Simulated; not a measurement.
# Cl6Rb2CaTb, PBE: a self-consistent calculation at fixed positions

Program: an electronic-structure code (development build), plane waves with its own PAW datasets. The cell is a known structure type with other elements put in, at an estimated volume. It was generated, and needn't be a real material.

## Input

Lengths are in Å, energies in eV and positions fractional. Keys for the starting density, mixing and convergence are left out.

```yaml
crystal:
  lattice:
    - [0.0, 5.388697, 5.388697]
    - [5.388697, 0.0, 5.388697]
    - [5.388697, 5.388697, 0.0]
  atoms:
    - { symbol: Cl, position: [0.75, 0.25, 0.25] }
    - { symbol: Cl, position: [0.25, 0.75, 0.25] }
    - { symbol: Cl, position: [0.25, 0.75, 0.75] }
    - { symbol: Cl, position: [0.75, 0.25, 0.75] }
    - { symbol: Cl, position: [0.25, 0.25, 0.75] }
    - { symbol: Cl, position: [0.75, 0.75, 0.25] }
    - { symbol: Rb, position: [0.25, 0.25, 0.25] }
    - { symbol: Rb, position: [0.75, 0.75, 0.75] }
    - { symbol: Ca, position: [0.5, 0.5, 0.5] }
    - { symbol: Tb, position: [0.0, 0.0, 0.0] }
kpoints:
  mp_grid: { grid: [3, 3, 3], shift: [0.0, 0.0, 0.0] }
magnetization:
  spin_polarized: false
scf:
  occupations: { method: fermi_dirac }
  lower_state_search: "off"
hamiltonian:
  pseudopotentials: { kind: paw }
  xc: pbe
basis:
  ecutwfc: 420
```

## Result

- Free energy: -24789.1934 eV per cell, -2478.9193 eV per atom (its zero depends on the PAW datasets)
- Energy extrapolated to zero smearing: -24788.7356 eV per cell
- Valence electrons: 89
- k-points at the start of the run: 4
- Spin: not polarised

Electrons near each atom are the smooth valence density's integral over a sphere (radii in Å: Cl 1.28, Rb 1.40, Ca 1.40, Tb 1.40). The spheres may overlap, only waves up to 11 Å⁻¹ are summed, and the values aren't ionic charges.

| Atom | Electrons |
|---|---|
| Cl 1 | 6.26 |
| Cl 2 | 6.26 |
| Cl 3 | 6.26 |
| Cl 4 | 6.26 |
| Cl 5 | 6.26 |
| Cl 6 | 6.26 |
| Rb 7 | 7.42 |
| Rb 8 | 7.42 |
| Ca 9 | 8.49 |
| Tb 10 | 16.99 |

Long-wave Fourier components of the smooth valence density, as its integral over the cell times exp(-iG·r), in electrons:

| h k l | d, Å | Re | Im |
|---|---|---|---|
| 0 0 1 | 6.222 | 8.15 | 0.00 |
| 0 1 0 | 6.222 | 8.15 | 0.00 |
| 1 0 0 | 6.222 | 8.15 | 0.00 |
| 1 1 1 | 6.222 | 8.15 | 0.00 |
| 0 1 1 | 5.389 | 21.8 | 0.00 |
| 1 0 1 | 5.389 | 21.8 | 0.00 |
| 1 1 0 | 5.389 | 21.8 | 0.00 |
| 1 2 1 | 3.810 | 21.6 | 0.00 |
| 2 1 1 | 3.810 | 21.6 | 0.00 |
| 0 1 -1 | 3.810 | 21.6 | 0.00 |
| 1 0 -1 | 3.810 | 21.6 | 0.00 |
| 1 1 2 | 3.810 | 21.6 | 0.00 |
| 1 -1 0 | 3.810 | 21.6 | 0.00 |
| 0 1 2 | 3.249 | 6.49 | 0.00 |

This state isn't known to be the ground state.
